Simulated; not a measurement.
# Si2Al2Sr3, PBE: a self-consistent calculation at fixed positions

Program: an electronic-structure code (development build), plane waves with its own PAW datasets. The cell matches entry 7221268 of the Crystallography Open Database, at 1.022 times its volume per atom.

## Input

Lengths are in Å, energies in eV and positions fractional. Keys for the starting density, mixing and convergence are left out.

```yaml
crystal:
  lattice:
    - [0.0, 0.0, 4.859396]
    - [4.099014, 0.0, 0.0]
    - [2.049507, 9.563191, -2.429698]
  atoms:
    - { symbol: Si, position: [0.361, 0.639, 0.722] }
    - { symbol: Si, position: [0.639, 0.361, 0.278] }
    - { symbol: Al, position: [0.434, 0.066, 0.868] }
    - { symbol: Al, position: [0.566, 0.934, 0.132] }
    - { symbol: Sr, position: [0.0, 0.5, 0.0] }
    - { symbol: Sr, position: [0.185, 0.815, 0.37] }
    - { symbol: Sr, position: [0.815, 0.185, 0.63] }
kpoints:
  mp_grid: { grid: [4, 5, 2], shift: [0.0, 0.5, 0.5] }
magnetization:
  spin_polarized: false
scf:
  occupations: { method: gaussian, width: 0.2371 }
  lower_state_search: "off"
hamiltonian:
  pseudopotentials: { kind: paw }
  xc: pbe
basis:
  ecutwfc: 420
```

## Result

- Free energy: -12982.1390 eV per cell, -1854.5913 eV per atom (its zero depends on the PAW datasets)
- Energy extrapolated to zero smearing: -12982.1064 eV per cell
- Valence electrons: 44
- k-points at the start of the run: 20
- Spin: not polarised

Electrons near each atom are the smooth valence density's integral over a sphere (radii in Å: Si 1.40, Al 1.40, Sr 1.40). The spheres may overlap, only waves up to 11 Å⁻¹ are summed, and the values aren't ionic charges.

| Atom | Electrons |
|---|---|
| Si 1 | 3.27 |
| Si 2 | 3.27 |
| Al 3 | 2.19 |
| Al 4 | 2.19 |
| Sr 5 | 8.04 |
| Sr 6 | 8.05 |
| Sr 7 | 8.05 |

Long-wave Fourier components of the smooth valence density, as its integral over the cell times exp(-iG·r), in electrons:

| h k l | d, Å | Re | Im |
|---|---|---|---|
| 0 0 1 | 9.563 | -1.04 | 0.00 |
| 0 0 2 | 4.782 | 0.95 | 0.00 |
| 1 0 0 | 4.710 | 6.25 | 0.00 |
| 1 0 -1 | 4.710 | 6.25 | 0.00 |
| 0 1 0 | 4.008 | -1.63 | 0.00 |
| 0 1 1 | 4.008 | -1.63 | 0.00 |
| 1 0 1 | 3.865 | -2.55 | 0.00 |
| 1 0 -2 | 3.865 | -2.55 | 0.00 |
| 0 1 2 | 3.448 | -12.0 | 0.00 |
| 0 1 -1 | 3.448 | -12.0 | 0.00 |
| 0 0 3 | 3.188 | 13.1 | 0.00 |
| 1 1 0 | 3.133 | 6.17 | 0.00 |
| 1 -1 -1 | 3.133 | 6.17 | 0.00 |
| 1 0 2 | 3.006 | 14.1 | 0.00 |

This state isn't known to be the ground state.
